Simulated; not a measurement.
# LuBi2O4Cl, r2SCAN: a self-consistent calculation at fixed positions

Program: an electronic-structure code (development build), plane waves with its own PAW datasets. The cell is a known structure type with other elements put in, at an estimated volume. It was generated, and needn't be a real material.

## Input

Lengths are in Å, energies in eV and positions fractional. Keys for the starting density, mixing and convergence are left out.

```yaml
crystal:
  lattice:
    - [3.849139, 0.0, 0.0]
    - [0.0, 3.849139, 0.0]
    - [0.0, 0.0, 9.139801]
  atoms:
    - { symbol: Lu, position: [0.0, 0.0, 0.0] }
    - { symbol: Bi, position: [0.5, 0.5, 0.7293] }
    - { symbol: Bi, position: [0.5, 0.5, 0.2707] }
    - { symbol: O, position: [0.5, 0.0, 0.854] }
    - { symbol: O, position: [0.0, 0.5, 0.854] }
    - { symbol: O, position: [0.5, 0.0, 0.146] }
    - { symbol: O, position: [0.0, 0.5, 0.146] }
    - { symbol: Cl, position: [0.0, 0.0, 0.5] }
kpoints:
  mp_grid: { grid: [5, 5, 2], shift: [0.0, 0.0, 0.0] }
magnetization:
  spin_polarized: false
scf:
  occupations: { method: fermi_dirac }
  lower_state_search: "off"
hamiltonian:
  pseudopotentials: { kind: paw }
  xc: r2scan
basis:
  ecutwfc: 500
```

## Result

- Free energy: -42930.9230 eV per cell, -5366.3654 eV per atom (its zero depends on the PAW datasets)
- Energy extrapolated to zero smearing: -42930.9230 eV per cell
- Valence electrons: 86
- k-points at the start of the run: 12
- Spin: not polarised

Electrons near each atom are the smooth valence density's integral over a sphere (radii in Å: Lu 1.40, Bi 1.40, O 0.95, Cl 1.28). The spheres may overlap, only waves up to 11 Å⁻¹ are summed, and the values aren't ionic charges.

| Atom | Electrons |
|---|---|
| Lu 1 | 22.92 |
| Bi 2 | 12.70 |
| Bi 3 | 12.70 |
| O 4 | 5.74 |
| O 5 | 5.74 |
| O 6 | 5.74 |
| O 7 | 5.74 |
| Cl 8 | 6.19 |

Long-wave Fourier components of the smooth valence density, as its integral over the cell times exp(-iG·r), in electrons:

| h k l | d, Å | Re | Im |
|---|---|---|---|
| 0 0 1 | 9.140 | 27.8 | 0.00 |
| 0 0 2 | 4.570 | -0.59 | 0.00 |
| 0 1 0 | 3.849 | 4.77 | 0.00 |
| 1 0 0 | 3.849 | 4.77 | 0.00 |
| 0 1 1 | 3.547 | 16.9 | 0.00 |
| 0 1 -1 | 3.547 | 16.9 | 0.00 |
| 1 0 1 | 3.547 | 16.9 | 0.00 |
| 1 0 -1 | 3.547 | 16.9 | 0.00 |
| 0 0 3 | 3.047 | 2.86 | 0.00 |
| 0 1 2 | 2.944 | 35.3 | 0.00 |
| 0 1 -2 | 2.944 | 35.3 | 0.00 |
| 1 0 2 | 2.944 | 35.3 | 0.00 |
| 1 0 -2 | 2.944 | 35.3 | 0.00 |
| 1 1 0 | 2.722 | 16.3 | 0.00 |

This state isn't known to be the ground state.
